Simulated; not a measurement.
# O10Sr2CsTa3, r2SCAN: a self-consistent calculation at fixed positions

Program: an electronic-structure code (development build), plane waves with its own PAW datasets. The cell is strained, with displaced atoms. It was generated, and needn't be a real material.

## Input

Lengths are in Å, energies in eV and positions fractional. Keys for the starting density, mixing and convergence are left out.

```yaml
crystal:
  lattice:
    - [3.85664871, -0.00605352, 0.0521072]
    - [-0.00605352, 3.91719728, -0.02007187]
    - [0.20762561, -0.07997809, 15.83303196]
  atoms:
    - { symbol: O, position: [0.00987876, 0.49204041, 0.26379888] }
    - { symbol: O, position: [0.49104319, 0.01978118, 0.25333739] }
    - { symbol: O, position: [0.98105676, 0.50971702, 0.74046615] }
    - { symbol: O, position: [0.49588093, 0.00880067, 0.73875142] }
    - { symbol: Sr, position: [0.47344688, 0.47094395, 0.13772877] }
    - { symbol: Sr, position: [0.54219776, 0.51200968, 0.85588587] }
    - { symbol: O, position: [0.99777662, 0.96114605, 0.39160011] }
    - { symbol: O, position: [0.00969656, 0.96284576, 0.59619846] }
    - { symbol: Cs, position: [0.4706776, 0.51809686, 0.49755875] }
    - { symbol: Ta, position: [0.01119736, 0.9789455, 0.28205458] }
    - { symbol: Ta, position: [0.9926942, 0.99620501, 0.71444302] }
    - { symbol: O, position: [0.0045098, 0.98956654, 0.13806162] }
    - { symbol: O, position: [0.00573556, 0.03712083, 0.86735635] }
    - { symbol: O, position: [0.98744418, 0.51591559, 0.00903398] }
    - { symbol: O, position: [0.47513434, 0.01794646, 0.99362777] }
    - { symbol: Ta, position: [0.00792779, 0.98180707, 0.99139585] }
kpoints:
  mp_grid: { grid: [5, 5, 2], shift: [0.5, 0.0, 0.5] }
magnetization:
  spin_polarized: false
scf:
  occupations: { method: fermi_dirac }
  lower_state_search: "off"
hamiltonian:
  pseudopotentials: { kind: paw }
  xc: r2scan
basis:
  ecutwfc: 500
```

## Result

- Free energy: -48337.6847 eV per cell, -3021.1053 eV per atom (its zero depends on the PAW datasets)
- Energy extrapolated to zero smearing: -48337.6780 eV per cell
- Valence electrons: 128
- k-points at the start of the run: 25
- Spin: not polarised

Electrons near each atom are the smooth valence density's integral over a sphere (radii in Å: O 0.95, Sr 1.40, Cs 1.40, Ta 1.40). The spheres may overlap, only waves up to 11 Å⁻¹ are summed, and the values aren't ionic charges.

| Atom | Electrons |
|---|---|
| O 1 | 5.84 |
| O 2 | 5.85 |
| O 3 | 5.84 |
| O 4 | 5.85 |
| Sr 5 | 8.04 |
| Sr 6 | 8.06 |
| O 7 | 5.82 |
| O 8 | 5.66 |
| Cs 9 | 6.70 |
| Ta 10 | 12.32 |
| Ta 11 | 11.85 |
| O 12 | 5.66 |
| O 13 | 5.75 |
| O 14 | 5.85 |
| O 15 | 5.91 |
| Ta 16 | 12.10 |

Long-wave Fourier components of the smooth valence density, as the integral over the cell of the density times exp(-iG·r), in electrons:

| h k l | d, Å | Re | Im |
|---|---|---|---|
| 0 0 1 | 15.828 | 19.5 | 0.01 |
| 0 0 2 | 7.914 | -15.3 | 0.64 |
| 0 0 3 | 5.276 | 11.9 | 1.58 |
| 0 0 4 | 3.957 | 23.8 | 1.09 |
| 0 1 0 | 3.917 | 28.3 | 2.78 |
| 1 0 0 | 3.856 | 28.9 | -1.97 |
| 0 1 -1 | 3.811 | 0.57 | -3.09 |
| 0 1 1 | 3.793 | 0.58 | -2.52 |
| 1 0 1 | 3.769 | -3.67 | -0.26 |
| 1 0 -1 | 3.723 | 3.58 | 0.88 |
| 0 1 -2 | 3.525 | -6.22 | 1.04 |
| 1 0 2 | 3.503 | -8.23 | -0.73 |
| 0 1 2 | 3.497 | -6.67 | 2.45 |
| 1 0 -2 | 3.430 | -4.14 | -2.08 |

This state isn't known to be the ground state.
